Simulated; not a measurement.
# EuP2Mn2N, LDA: a self-consistent calculation at fixed positions

Program: an electronic-structure code (development build), plane waves with its own PAW datasets. The cell is a crystal's, with a point defect. It was generated, and needn't be a real material.

## Input

Lengths are in Å, energies in eV and positions fractional. Keys for the starting density, mixing and convergence are left out.

```yaml
crystal:
  lattice:
    - [2.117683, 3.674103, 0.001089]
    - [-2.123239, 3.677311, 0.003089]
    - [-0.003396, 0.004095, 7.204446]
  atoms:
    - { symbol: Eu, position: [0.992028, 0.004306, 0.996908] }
    - { symbol: P, position: [0.336535, 0.26983, 0.286165] }
    - { symbol: P, position: [0.659795, 0.669869, 0.756931] }
    - { symbol: Mn, position: [0.311323, 0.260225, 0.63099] }
    - { symbol: Mn, position: [0.664651, 0.673348, 0.381843] }
    - { symbol: "N", position: [0.058337, 0.022507, 0.454934] }
kpoints:
  mp_grid: { grid: [5, 5, 3], shift: [0.0, 0.0, 0.0] }
magnetization:
  spin_polarized: true
scf:
  occupations: { method: fermi_dirac }
hamiltonian:
  pseudopotentials: { kind: paw }
  xc: lda
total_charge: -1
basis:
  ecutwfc: 420
```

## Result

- Free energy: -18063.3433 eV per cell, -3010.5572 eV per atom (its zero depends on the PAW datasets)
- Energy extrapolated to zero smearing: -18063.2565 eV per cell
- Valence electrons: 63
- k-points at the start of the run: 38
- Spin: collinear
- Total spin moment of the cell: about 6.7 μB

Electrons near each atom are the smooth valence density's integral over a sphere (radii in Å: Eu 1.40, P 1.39, Mn 1.40, N 1.02). The spheres may overlap, only waves up to 11 Å⁻¹ are summed, and the values aren't ionic charges. The spin moments are the program's own, from other spheres that don't overlap.

| Atom | Electrons | Spin moment, μB |
|---|---|---|
| Eu 1 | 14.87 | 6.70 |
| P 2 | 4.64 | -0.05 |
| P 3 | 4.60 | -0.01 |
| Mn 4 | 14.41 | -2.84 |
| Mn 5 | 14.39 | 2.86 |
| N 6 | 4.50 | -0.06 |

Long-wave Fourier components of the smooth valence density, as its integral over the cell times exp(-iG·r), in electrons:

| h k l | d, Å | Re | Im |
|---|---|---|---|
| 0 0 1 | 7.204 | -9.95 | -0.09 |
| 0 1 0 | 3.676 | 7.56 | -2.37 |
| 1 1 0 | 3.676 | -5.04 | -7.13 |
| 1 0 0 | 3.671 | 1.96 | -1.55 |
| 0 0 2 | 3.602 | 9.75 | 3.81 |
| 0 1 1 | 3.276 | 21.6 | 2.39 |
| 1 1 1 | 3.276 | 11.6 | 1.66 |
| 1 1 -1 | 3.273 | 25.7 | 8.52 |
| 0 1 -1 | 3.272 | 0.69 | -0.36 |
| 1 0 -1 | 3.271 | 4.42 | 2.22 |
| 1 0 1 | 3.271 | 24.1 | 2.18 |
| 0 1 2 | 2.575 | -5.83 | -1.18 |
| 1 1 2 | 2.574 | 24.5 | 3.20 |
| 1 0 -2 | 2.571 | 27.4 | 0.69 |

This state isn't known to be the ground state.
